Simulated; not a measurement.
# Cd2Ni6N2, a composed functional: a self-consistent calculation at fixed positions

Program: an electronic-structure code (development build), plane waves with its own PAW datasets. The cell is a slab in vacuum. It was generated, and needn't be a real material.

## Input

Lengths are in Å, energies in eV and positions fractional. Keys for the starting density, mixing and convergence are left out.

```yaml
crystal:
  lattice:
    - [3.810862, 0.0, 0.0]
    - [-0.001319, -3.813497, 0.0]
    - [0.0, 0.0, 15.936391]
  atoms:
    - { symbol: Cd, position: [3.0e-06, 0.009747, 0.18294] }
    - { symbol: Cd, position: [0.009048, 0.994814, 0.417995] }
    - { symbol: Ni, position: [0.503612, 0.000705, 0.056368] }
    - { symbol: Ni, position: [0.519072, 0.00619, 0.302238] }
    - { symbol: Ni, position: [0.003382, 0.492246, 0.059262] }
    - { symbol: Ni, position: [0.99497, 0.525333, 0.308677] }
    - { symbol: Ni, position: [0.498884, 0.498761, 0.178453] }
    - { symbol: Ni, position: [0.51266, 0.497215, 0.41712] }
    - { symbol: "N", position: [0.503658, 0.499683, 0.060733] }
    - { symbol: "N", position: [0.515168, 0.475415, 0.295852] }
kpoints:
  mp_grid: { grid: [5, 5, 1], shift: [0.0, 0.5, 0.0] }
magnetization:
  spin_polarized: false
scf:
  occupations: { method: cold, width: 0.0226 }
  lower_state_search: "off"
hamiltonian:
  pseudopotentials: { kind: paw }
  xc:
    exchange: { pbe: { weight: 1.0, kappa: 1.052, mu: 0.2033 } }
    correlation: lyp
basis:
  ecutwfc: 420
```

## Result

- Free energy: -52263.0054 eV per cell, -5226.3005 eV per atom (its zero depends on the PAW datasets)
- Energy extrapolated to zero smearing: -52263.0054 eV per cell
- Valence electrons: 158
- k-points at the start of the run: 13
- Spin: not polarised

Electrons near each atom are the smooth valence density's integral over a sphere (radii in Å: Cd 1.40, Ni 1.38, N 1.02). The spheres may overlap, only waves up to 11 Å⁻¹ are summed, and the values aren't ionic charges.

| Atom | Electrons |
|---|---|
| Cd 1 | 19.00 |
| Cd 2 | 18.98 |
| Ni 3 | 17.94 |
| Ni 4 | 18.32 |
| Ni 5 | 17.98 |
| Ni 6 | 18.25 |
| Ni 7 | 18.25 |
| Ni 8 | 17.74 |
| N 9 | 5.01 |
| N 10 | 5.15 |

Long-wave Fourier components of the smooth valence density, as its integral over the cell times exp(-iG·r), in electrons:

| h k l | d, Å | Re | Im |
|---|---|---|---|
| 0 0 1 | 15.936 | 7.53 | -105 |
| 0 0 2 | 7.968 | -6.04 | 2.03 |
| 0 0 3 | 5.312 | 15.4 | -38.5 |
| 0 0 4 | 3.984 | -9.55 | -9.94 |
| 0 1 0 | 3.813 | -6.69 | -0.42 |
| 1 0 0 | 3.811 | -6.72 | 2.96 |
| 0 1 1 | 3.709 | -2.52 | 2.42 |
| 0 1 -1 | 3.709 | -2.44 | -6.19 |
| 1 0 1 | 3.706 | -1.21 | 3.21 |
| 1 0 -1 | 3.706 | -6.37 | -5.33 |
| 0 1 2 | 3.440 | -3.03 | 0.06 |
| 0 1 -2 | 3.440 | 1.71 | -1.20 |
| 1 0 2 | 3.438 | -1.63 | -0.11 |
| 1 0 -2 | 3.438 | 2.08 | -3.31 |

This state isn't known to be the ground state.
